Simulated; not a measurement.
# U2B2N2, r2SCAN with spin-orbit coupling: a self-consistent calculation at fixed positions

Program: an electronic-structure code (development build), plane waves with its own PAW datasets. The cell matches entry 1511244 of the Crystallography Open Database, at 1.039 times its volume per atom.

## Input

Lengths are in Å, energies in eV and positions fractional. Keys for the starting density, mixing and convergence are left out.

```yaml
crystal:
  lattice:
    - [3.631321, 0.0, 0.0]
    - [1.81566, -5.989892, 0.0]
    - [0.0, 0.0, -3.368273]
  atoms:
    - { symbol: U, position: [0.1386, 0.7228, 0.75], spin: 2, spin_axis: [0.0, 0.0, -1.0] }
    - { symbol: U, position: [0.8614, 0.2772, 0.25], spin: 2, spin_axis: [0.0, 0.0, -1.0] }
    - { symbol: B, position: [0.4624, 0.0752, 0.75] }
    - { symbol: B, position: [0.5376, 0.9248, 0.25] }
    - { symbol: "N", position: [0.3357, 0.3286, 0.75] }
    - { symbol: "N", position: [0.6643, 0.6714, 0.25] }
kpoints:
  mp_grid: { grid: [5, 3, 5], shift: [0.5, 0.5, 0.0] }
magnetization:
  noncollinear: true
  spin_orbit: true
scf:
  occupations: { method: fermi_dirac }
hamiltonian:
  pseudopotentials: { kind: paw_fr }
  xc: r2scan
basis:
  ecutwfc: 500
```

## Result

- Free energy: -29229.1120 eV per cell, -4871.5187 eV per atom (its zero depends on the PAW datasets)
- Energy extrapolated to zero smearing: -29229.0465 eV per cell
- Valence electrons: 44
- k-points at the start of the run: 24
- Spin: spinor wavefunctions
- Total spin moment of the cell: about (0.0, 0.0, -3.2) μB

Electrons near each atom are the smooth valence density's integral over a sphere (radii in Å: U 1.40, B 1.15, N 1.02). The spheres may overlap, only waves up to 11 Å⁻¹ are summed, and the values aren't ionic charges. The spin moments are the program's own, under a smooth weight round each atom that overlaps its neighbours', so an atom can show some of a neighbour's spin and they needn't add up to the total.

| Atom | Electrons | Spin moment (x, y, z), μB |
|---|---|---|
| U 1 | 11.00 | 0.00, 0.00, -1.27 |
| U 2 | 11.00 | 0.00, 0.00, -1.27 |
| B 3 | 3.42 | 0.00, 0.00, 0.01 |
| B 4 | 3.42 | 0.00, 0.00, 0.01 |
| N 5 | 5.13 | 0.00, 0.00, -0.03 |
| N 6 | 5.13 | 0.00, 0.00, -0.03 |

Long-wave Fourier components of the smooth valence density, as the integral over the cell of the density times exp(-iG·r), in electrons:

| h k l | d, Å | Re | Im |
|---|---|---|---|
| 0 1 0 | 5.990 | -3.51 | 0.00 |
| 1 0 0 | 3.475 | 1.74 | 0.00 |
| 1 1 0 | 3.475 | 1.73 | 0.00 |
| 0 2 0 | 2.995 | -12.2 | 0.00 |
| 0 1 1 | 2.936 | -3.22 | 0.00 |
| 0 1 -1 | 2.936 | 3.22 | 0.00 |
| 1 2 0 | 2.687 | -3.22 | 0.00 |
| 1 -1 0 | 2.687 | -3.22 | 0.00 |
| 1 0 1 | 2.419 | 10.6 | 0.00 |
| 1 0 -1 | 2.419 | -10.6 | 0.00 |
| 1 1 1 | 2.419 | -10.6 | 0.00 |
| 1 1 -1 | 2.419 | 10.6 | 0.00 |
| 0 2 1 | 2.238 | -1.12 | 0.00 |
| 0 2 -1 | 2.238 | 1.12 | 0.00 |

This state isn't known to be the ground state. An open f shell has many self-consistent states, and a run often ends in a higher one.
